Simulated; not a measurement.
# P4W8, PBE with spin-orbit coupling: a self-consistent calculation at fixed positions

Program: an electronic-structure code (development build), plane waves with its own PAW datasets. The cell is a known structure type with other elements put in, then strained and with its atoms displaced. It was generated, and needn't be a real material.

## Input

Lengths are in Å, energies in eV and positions fractional. Keys for the starting density, mixing and convergence are left out.

```yaml
crystal:
  lattice:
    - [10.59474, 0.049952, -0.005209]
    - [0.027563, 5.890234, -0.058213]
    - [-0.001525, -0.030882, 3.1065]
  atoms:
    - { symbol: P, position: [0.103333, 0.387657, 0.255481] }
    - { symbol: P, position: [0.899143, 0.589763, 0.741475] }
    - { symbol: P, position: [0.613319, 0.103385, 0.755413] }
    - { symbol: P, position: [0.390221, 0.888372, 0.251117] }
    - { symbol: W, position: [0.068241, 0.831991, 0.246205] }
    - { symbol: W, position: [0.930798, 0.16862, 0.780746] }
    - { symbol: W, position: [0.552824, 0.673036, 0.760668] }
    - { symbol: W, position: [0.431876, 0.323875, 0.24543] }
    - { symbol: W, position: [0.710355, 0.347237, 0.274254] }
    - { symbol: W, position: [0.282927, 0.653531, 0.787421] }
    - { symbol: W, position: [0.218432, 0.136657, 0.729794] }
    - { symbol: W, position: [0.779032, 0.857577, 0.243516] }
kpoints:
  mp_grid: { grid: [2, 3, 6], shift: [0.0, 0.5, 0.0] }
magnetization:
  noncollinear: true
  spin_orbit: true
scf:
  occupations: { method: gaussian, width: 0.0379 }
hamiltonian:
  pseudopotentials: { kind: paw_fr }
  xc: pbe
basis:
  ecutwfc: 420
```

## Result

- Free energy: -86298.0162 eV per cell, -7191.5014 eV per atom (its zero depends on the PAW datasets)
- Energy extrapolated to zero smearing: -86298.0119 eV per cell
- Valence electrons: 132
- k-points at the start of the run: 20
- Spin: spinor wavefunctions, with every site's spin moment under 0.01 μB

Electrons near each atom are the smooth valence density's integral over a sphere (radii in Å: P 1.39, W 1.40). The spheres may overlap, only waves up to 11 Å⁻¹ are summed, and the values aren't ionic charges.

| Atom | Electrons |
|---|---|
| P 1 | 4.85 |
| P 2 | 4.78 |
| P 3 | 5.06 |
| P 4 | 5.12 |
| W 5 | 12.37 |
| W 6 | 12.40 |
| W 7 | 12.38 |
| W 8 | 12.35 |
| W 9 | 12.56 |
| W 10 | 12.61 |
| W 11 | 12.52 |
| W 12 | 12.39 |

Long-wave Fourier components of the smooth valence density, as its integral over the cell times exp(-iG·r), in electrons:

| h k l | d, Å | Re | Im |
|---|---|---|---|
| 1 0 0 | 10.594 | -1.15 | -1.18 |
| 0 1 0 | 5.889 | 2.21 | -0.11 |
| 2 0 0 | 5.297 | -6.94 | 0.41 |
| 1 1 0 | 5.168 | 18.2 | -0.32 |
| 1 -1 0 | 5.127 | 13.9 | 0.53 |
| 2 1 0 | 3.957 | 2.91 | -0.07 |
| 2 -1 0 | 3.920 | -7.49 | -1.22 |
| 3 0 0 | 3.531 | -0.08 | -0.56 |
| 0 0 1 | 3.106 | 2.27 | -0.31 |
| 3 1 0 | 3.041 | -2.64 | -2.11 |
| 3 -1 0 | 3.016 | -4.04 | 1.80 |
| 1 0 -1 | 2.981 | -12.0 | -1.02 |
| 1 0 1 | 2.980 | 12.9 | -0.83 |
| 0 2 0 | 2.945 | -21.7 | -0.02 |

This state isn't known to be the ground state.
